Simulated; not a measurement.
# Mg4Zn8, r2SCAN: a self-consistent calculation at fixed positions

Program: an electronic-structure code (development build), plane waves with its own PAW datasets. The cell is disordered. It was generated, and needn't be a real material.

## Input

Lengths are in Å, energies in eV and positions fractional. Keys for the starting density, mixing and convergence are left out.

```yaml
crystal:
  lattice:
    - [6.756886, -0.604457, 0.525501]
    - [0.655638, 6.076837, -0.375733]
    - [-0.657225, -0.384991, 5.113529]
  atoms:
    - { symbol: Mg, position: [0.11706, 0.242727, 0.007566] }
    - { symbol: Mg, position: [0.541795, 0.607176, 0.952975] }
    - { symbol: Mg, position: [0.418332, 0.613198, 0.44684] }
    - { symbol: Mg, position: [0.063604, 0.697659, 0.151139] }
    - { symbol: Zn, position: [0.325095, 0.014021, 0.328782] }
    - { symbol: Zn, position: [0.124614, 0.351275, 0.527577] }
    - { symbol: Zn, position: [0.793698, 0.923445, 0.904768] }
    - { symbol: Zn, position: [0.559598, 0.193438, 0.696723] }
    - { symbol: Zn, position: [0.867602, 0.035703, 0.464229] }
    - { symbol: Zn, position: [0.140011, 0.849708, 0.707157] }
    - { symbol: Zn, position: [0.829031, 0.613393, 0.526548] }
    - { symbol: Zn, position: [0.745839, 0.301816, 0.160303] }
kpoints:
  mp_grid: { grid: [3, 3, 4], shift: [0.5, 0.0, 0.5] }
magnetization:
  spin_polarized: false
scf:
  occupations: { method: fermi_dirac }
  lower_state_search: "off"
hamiltonian:
  pseudopotentials: { kind: paw }
  xc: r2scan
basis:
  ecutwfc: 500
```

## Result

- Free energy: -34308.7657 eV per cell, -2859.0638 eV per atom (its zero depends on the PAW datasets)
- Energy extrapolated to zero smearing: -34308.6943 eV per cell
- Valence electrons: 136
- k-points at the start of the run: 18
- Spin: not polarised

Electrons near each atom are the smooth valence density's integral over a sphere (radii in Å: Mg 1.40, Zn 1.40). The spheres may overlap, only waves up to 11 Å⁻¹ are summed, and the values aren't ionic charges.

| Atom | Electrons |
|---|---|
| Mg 1 | 9.03 |
| Mg 2 | 8.99 |
| Mg 3 | 9.06 |
| Mg 4 | 9.06 |
| Zn 5 | 11.27 |
| Zn 6 | 11.37 |
| Zn 7 | 11.47 |
| Zn 8 | 11.21 |
| Zn 9 | 11.40 |
| Zn 10 | 11.39 |
| Zn 11 | 11.35 |
| Zn 12 | 11.37 |

Long-wave Fourier components of the smooth valence density, as its integral over the cell times exp(-iG·r), in electrons:

| h k l | d, Å | Re | Im |
|---|---|---|---|
| 1 0 0 | 6.798 | 13.4 | 5.70 |
| 0 1 0 | 6.056 | 6.80 | -0.70 |
| 0 0 1 | 5.108 | -14.1 | 1.28 |
| 1 1 0 | 4.538 | 9.73 | 3.32 |
| 1 -1 0 | 4.506 | 3.75 | -3.06 |
| 0 1 -1 | 4.224 | 4.84 | -5.72 |
| 1 0 -1 | 4.168 | 1.27 | 10.6 |
| 1 0 1 | 4.004 | -6.96 | 4.98 |
| 1 1 -1 | 3.653 | 20.4 | 1.27 |
| 0 1 1 | 3.648 | -3.43 | 5.22 |
| 1 -1 1 | 3.526 | 3.74 | 13.2 |
| 2 0 0 | 3.399 | -6.60 | -6.13 |
| 1 -1 -1 | 3.249 | 3.81 | -7.38 |
| 1 1 1 | 3.181 | -8.07 | -1.08 |

This state isn't known to be the ground state.
